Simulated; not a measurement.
# Ni4In2, PBE: a self-consistent calculation at fixed positions

Program: an electronic-structure code (development build), plane waves with its own PAW datasets. The cell matches entry 1538616 of the Crystallography Open Database, at 1.045 times its volume per atom.

## Input

Lengths are in Å, energies in eV and positions fractional. Keys for the starting density, mixing and convergence are left out.

```yaml
crystal:
  lattice:
    - [4.328443, 0.0, 0.0]
    - [-2.164222, 3.748543, 0.0]
    - [0.0, 0.0, 5.239801]
  atoms:
    - { symbol: Ni, position: [0.3333, 0.6667, 0.75] }
    - { symbol: Ni, position: [0.6666, 0.3333, 0.25] }
    - { symbol: Ni, position: [0.0, 0.0, 0.0] }
    - { symbol: Ni, position: [0.0, 0.0, 0.5] }
    - { symbol: In, position: [0.3333, 0.6667, 0.25] }
    - { symbol: In, position: [0.6666, 0.3333, 0.75] }
kpoints:
  mp_grid: { grid: [5, 5, 4], shift: [0.0, 0.0, 0.5] }
magnetization:
  spin_polarized: false
scf:
  occupations: { method: fermi_dirac, width: 0.0193 }
  lower_state_search: "off"
hamiltonian:
  pseudopotentials: { kind: paw }
  xc: pbe
basis:
  ecutwfc: 420
```

## Result

- Free energy: -34554.6756 eV per cell, -5759.1126 eV per atom (its zero depends on the PAW datasets)
- Energy extrapolated to zero smearing: -34554.6725 eV per cell
- Valence electrons: 98
- k-points at the start of the run: 18
- Spin: not polarised

Electrons near each atom are the smooth valence density's integral over a sphere (radii in Å: Ni 1.38, In 1.40). The spheres may overlap, only waves up to 11 Å⁻¹ are summed, and the values aren't ionic charges.

| Atom | Electrons |
|---|---|
| Ni 1 | 17.69 |
| Ni 2 | 17.69 |
| Ni 3 | 17.46 |
| Ni 4 | 17.46 |
| In 5 | 11.73 |
| In 6 | 11.73 |

Long-wave Fourier components of the smooth valence density, as its integral over the cell times exp(-iG·r), in electrons:

| h k l | d, Å | Re | Im |
|---|---|---|---|
| 0 1 0 | 3.748 | 5.99 | 0.00 |
| 1 0 0 | 3.748 | 5.98 | -0.01 |
| 1 -1 0 | 3.748 | 5.98 | -0.01 |
| 0 1 1 | 3.049 | -10.5 | 0.00 |
| 0 1 -1 | 3.049 | 10.5 | 0.00 |
| 1 0 1 | 3.049 | 10.5 | 0.00 |
| 1 0 -1 | 3.049 | -10.5 | 0.00 |
| 1 -1 1 | 3.049 | -10.5 | 0.00 |
| 1 -1 -1 | 3.049 | 10.5 | 0.00 |
| 0 0 2 | 2.620 | -13.4 | 0.00 |
| 1 1 0 | 2.164 | 55.1 | 0.01 |
| 1 -2 0 | 2.164 | 55.1 | 0.01 |
| 2 -1 0 | 2.164 | 55.1 | 0.02 |
| 0 1 2 | 2.147 | 38.4 | 0.00 |

This state isn't known to be the ground state.
